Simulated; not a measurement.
# Nd2NiO4, a composed functional: a self-consistent calculation at fixed positions

Program: an electronic-structure code (development build), plane waves with its own PAW datasets. The cell matches entry 1517786 of the Crystallography Open Database, at 1.028 times its volume per atom.

## Input

Lengths are in Å, energies in eV and positions fractional. Keys for the starting density, mixing and convergence are left out.

```yaml
crystal:
  lattice:
    - [-1.94511018, 1.94511018, 6.16439432]
    - [1.94511018, -1.94511018, 6.16439432]
    - [1.94511018, 1.94511018, -6.16439432]
  atoms:
    - { symbol: Nd, position: [0.3612, 0.3612, 0.0] }
    - { symbol: Nd, position: [0.6388, 0.6388, 0.0] }
    - { symbol: Ni, position: [0.0, 0.0, 0.0] }
    - { symbol: O, position: [0.5, 0.0, 0.5] }
    - { symbol: O, position: [0.0, 0.5, 0.5] }
    - { symbol: O, position: [0.185, 0.185, 0.0] }
    - { symbol: O, position: [0.815, 0.815, 0.0] }
kpoints:
  mp_grid: { grid: [5, 5, 6], shift: [0.5, 0.5, 0.5] }
magnetization:
  spin_polarized: false
scf:
  occupations: { method: fermi_dirac }
  lower_state_search: "off"
hamiltonian:
  pseudopotentials: { kind: paw }
  xc:
    exchange: { pbe: { weight: 1.0, kappa: 1.22, mu: 0.1804 } }
    correlation: lyp
basis:
  ecutwfc: 420
```

## Result

- Free energy: -22668.5184 eV per cell, -3238.3598 eV per atom (its zero depends on the PAW datasets)
- Energy extrapolated to zero smearing: -22667.9798 eV per cell
- Valence electrons: 70
- k-points at the start of the run: 45
- Spin: not polarised

Electrons near each atom are the smooth valence density's integral over a sphere (radii in Å: Nd 1.40, Ni 1.38, O 0.95). The spheres may overlap, only waves up to 11 Å⁻¹ are summed, and the values aren't ionic charges.

| Atom | Electrons |
|---|---|
| Nd 1 | 11.56 |
| Nd 2 | 11.56 |
| Ni 3 | 18.20 |
| O 4 | 5.71 |
| O 5 | 5.71 |
| O 6 | 5.62 |
| O 7 | 5.62 |

Long-wave Fourier components of the smooth valence density, as its integral over the cell times exp(-iG·r), in electrons:

| h k l | d, Å | Re | Im |
|---|---|---|---|
| 1 1 -1 | 6.164 | 16.3 | 0.00 |
| 0 1 0 | 3.710 | 8.15 | 0.00 |
| 0 1 -1 | 3.710 | 8.15 | 0.00 |
| 1 0 0 | 3.710 | 8.15 | 0.00 |
| 1 0 -1 | 3.710 | 8.15 | 0.00 |
| 2 2 -2 | 3.082 | 9.60 | 0.00 |
| 1 2 -2 | 2.825 | 15.5 | 0.00 |
| 1 2 -1 | 2.825 | 15.5 | 0.00 |
| 2 1 -2 | 2.825 | 15.5 | 0.00 |
| 2 1 -1 | 2.825 | 15.5 | 0.00 |
| 0 0 1 | 2.751 | 24.8 | 0.00 |
| 1 -1 0 | 2.751 | 24.8 | 0.00 |
| 0 2 -1 | 2.512 | -2.73 | 0.00 |
| 1 1 0 | 2.512 | -2.73 | 0.00 |

This state isn't known to be the ground state.
